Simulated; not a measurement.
# GeCoSe4Cu2, HSE06: a self-consistent calculation at fixed positions

Program: an electronic-structure code (development build), plane waves with its own PAW datasets. The cell is a known structure type with other elements put in, at an estimated volume. It was generated, and needn't be a real material.

## Input

Lengths are in Å, energies in eV and positions fractional. Keys for the starting density, mixing and convergence are left out.

```yaml
crystal:
  lattice:
    - [0.0, 5.554763, 0.0]
    - [5.554763, 0.0, 0.0]
    - [2.777381, 2.777381, -5.553631]
  atoms:
    - { symbol: Ge, position: [0.5, 0.5, 0.0] }
    - { symbol: Co, position: [0.0, 0.0, 0.0] }
    - { symbol: Se, position: [0.3753, 0.3753, 0.7336] }
    - { symbol: Se, position: [0.6247, 0.1089, 0.2664] }
    - { symbol: Se, position: [0.8911, 0.8911, 0.7336] }
    - { symbol: Se, position: [0.1089, 0.6247, 0.2664] }
    - { symbol: Cu, position: [0.75, 0.25, 0.5] }
    - { symbol: Cu, position: [0.25, 0.75, 0.5] }
kpoints:
  mp_grid: { grid: [2, 2, 2], shift: [0, 0, 0] }
magnetization:
  spin_polarized: false
scf:
  occupations: { method: fermi_dirac }
hamiltonian:
  pseudopotentials: { kind: paw }
  xc: hse06
basis:
  ecutwfc: 420
```

## Result

The hybrid ran on the mesh above. Its free energy and density were then corrected to a 4×4×3 mesh, by adding the change that a PBE run showed between the two meshes.

- Free energy: -44551.1220 eV per cell, -5568.8902 eV per atom (its zero depends on the PAW datasets)
- Valence electrons: 133
- k-points at the start of the run: 4
- Spin: not polarised

Electrons near each atom are the smooth valence density's integral over a sphere (radii in Å: Ge 1.40, Co 1.39, Se 1.40, Cu 1.40). The spheres may overlap, only waves up to 11 Å⁻¹ are summed, and the values aren't ionic charges.

| Atom | Electrons |
|---|---|
| Ge 1 | 12.75 |
| Co 2 | 16.48 |
| Se 3 | 15.12 |
| Se 4 | 15.12 |
| Se 5 | 15.12 |
| Se 6 | 15.12 |
| Cu 7 | 18.76 |
| Cu 8 | 18.76 |

Long-wave Fourier components of the smooth valence density, as its integral over the cell times exp(-iG·r), in electrons:

| h k l | d, Å | Re | Im |
|---|---|---|---|
| 0 0 1 | 5.554 | -13.0 | 0.00 |
| 0 1 0 | 4.968 | 5.05 | 0.00 |
| 0 1 1 | 4.968 | 5.05 | 0.00 |
| 1 0 0 | 4.968 | 5.05 | 0.00 |
| 1 0 1 | 4.968 | 5.05 | 0.00 |
| 1 1 1 | 3.928 | -7.30 | 0.00 |
| 1 -1 0 | 3.928 | -7.30 | 0.00 |
| 1 1 2 | 3.207 | 53.0 | -44.9 |
| 1 -1 1 | 3.207 | 53.0 | 44.9 |
| 1 -1 -1 | 3.207 | 53.0 | -44.9 |
| 1 1 0 | 3.207 | 53.0 | 44.9 |
| 0 1 2 | 3.081 | 1.34 | 0.00 |
| 0 1 -1 | 3.081 | 1.34 | 0.00 |
| 1 0 2 | 3.081 | 1.34 | 0.00 |

This state isn't known to be the ground state.
